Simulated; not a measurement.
# B5Os3Mo2, a composed functional: a self-consistent calculation at fixed positions

Program: an electronic-structure code (development build), plane waves with its own PAW datasets. The cell is a known structure type with other elements put in, then strained and with its atoms displaced. It was generated, and needn't be a real material.

## Input

Lengths are in Å, energies in eV and positions fractional. Keys for the starting density, mixing and convergence are left out.

```yaml
crystal:
  lattice:
    - [0.023863, 3.804148, -0.02419]
    - [0.49644, -1.929617, 4.850521]
    - [6.239525, -1.863053, -0.0232]
  atoms:
    - { symbol: B, position: [0.425324, 0.000791, 0.284319] }
    - { symbol: B, position: [0.092129, 0.99965, 0.720965] }
    - { symbol: B, position: [0.519197, 0.026625, 0.878979] }
    - { symbol: B, position: [0.62476, 0.997317, 0.097471] }
    - { symbol: B, position: [0.703889, 0.5085, 0.509455] }
    - { symbol: Os, position: [0.865077, 0.870989, 0.407524] }
    - { symbol: Os, position: [0.628817, 0.147263, 0.616104] }
    - { symbol: Os, position: [0.020462, 0.021431, 0.999268] }
    - { symbol: Mo, position: [0.067055, 0.484458, 0.227917] }
    - { symbol: Mo, position: [0.337093, 0.552971, 0.759229] }
kpoints:
  mp_grid: { grid: [3, 2, 2], shift: [0, 0, 0] }
magnetization:
  spin_polarized: false
scf:
  occupations: { method: methfessel_paxton, width: 0.1563 }
hamiltonian:
  pseudopotentials: { kind: paw }
  xc: { exchange: pbe, correlation: pbe, exx: { coeff: 0.238 } }
basis:
  ecutwfc: 420
```

## Result

The hybrid ran on the mesh above. Its free energy and density were then corrected to a 5×4×3 mesh, by adding the change that a PBE run showed between the two meshes.

- Free energy: -44835.6822 eV per cell, -4483.5682 eV per atom (its zero depends on the PAW datasets)
- Valence electrons: 91
- k-points at the start of the run: 8
- Spin: not polarised

Electrons near each atom are the smooth valence density's integral over a sphere (radii in Å: B 1.15, Os 1.40, Mo 1.40). The spheres may overlap, only waves up to 11 Å⁻¹ are summed, and the values aren't ionic charges.

| Atom | Electrons |
|---|---|
| B 1 | 3.64 |
| B 2 | 3.81 |
| B 3 | 4.83 |
| B 4 | 4.70 |
| B 5 | 3.88 |
| Os 6 | 15.82 |
| Os 7 | 16.00 |
| Os 8 | 16.20 |
| Mo 9 | 12.27 |
| Mo 10 | 12.35 |

Long-wave Fourier components of the smooth valence density, as its integral over the cell times exp(-iG·r), in electrons:

| h k l | d, Å | Re | Im |
|---|---|---|---|
| 0 0 1 | 6.221 | -5.30 | 2.25 |
| 0 1 0 | 4.841 | 14.5 | -0.38 |
| 0 1 1 | 4.018 | 8.91 | -1.07 |
| 0 1 -1 | 3.649 | -4.65 | -2.60 |
| 1 -1 -1 | 3.440 | 7.87 | 5.40 |
| 1 0 0 | 3.436 | 9.86 | 4.31 |
| 1 -1 0 | 3.398 | 2.23 | 9.94 |
| 1 0 -1 | 3.349 | 5.14 | 3.99 |
| 0 0 2 | 3.110 | -1.79 | -1.89 |
| 1 0 1 | 2.753 | 10.3 | -26.3 |
| 0 1 2 | 2.743 | 8.83 | 0.84 |
| 1 -1 -2 | 2.731 | 15.3 | -25.7 |
| 1 -1 1 | 2.668 | 2.90 | 2.43 |
| 1 0 -2 | 2.623 | 5.36 | 5.45 |

This state isn't known to be the ground state.
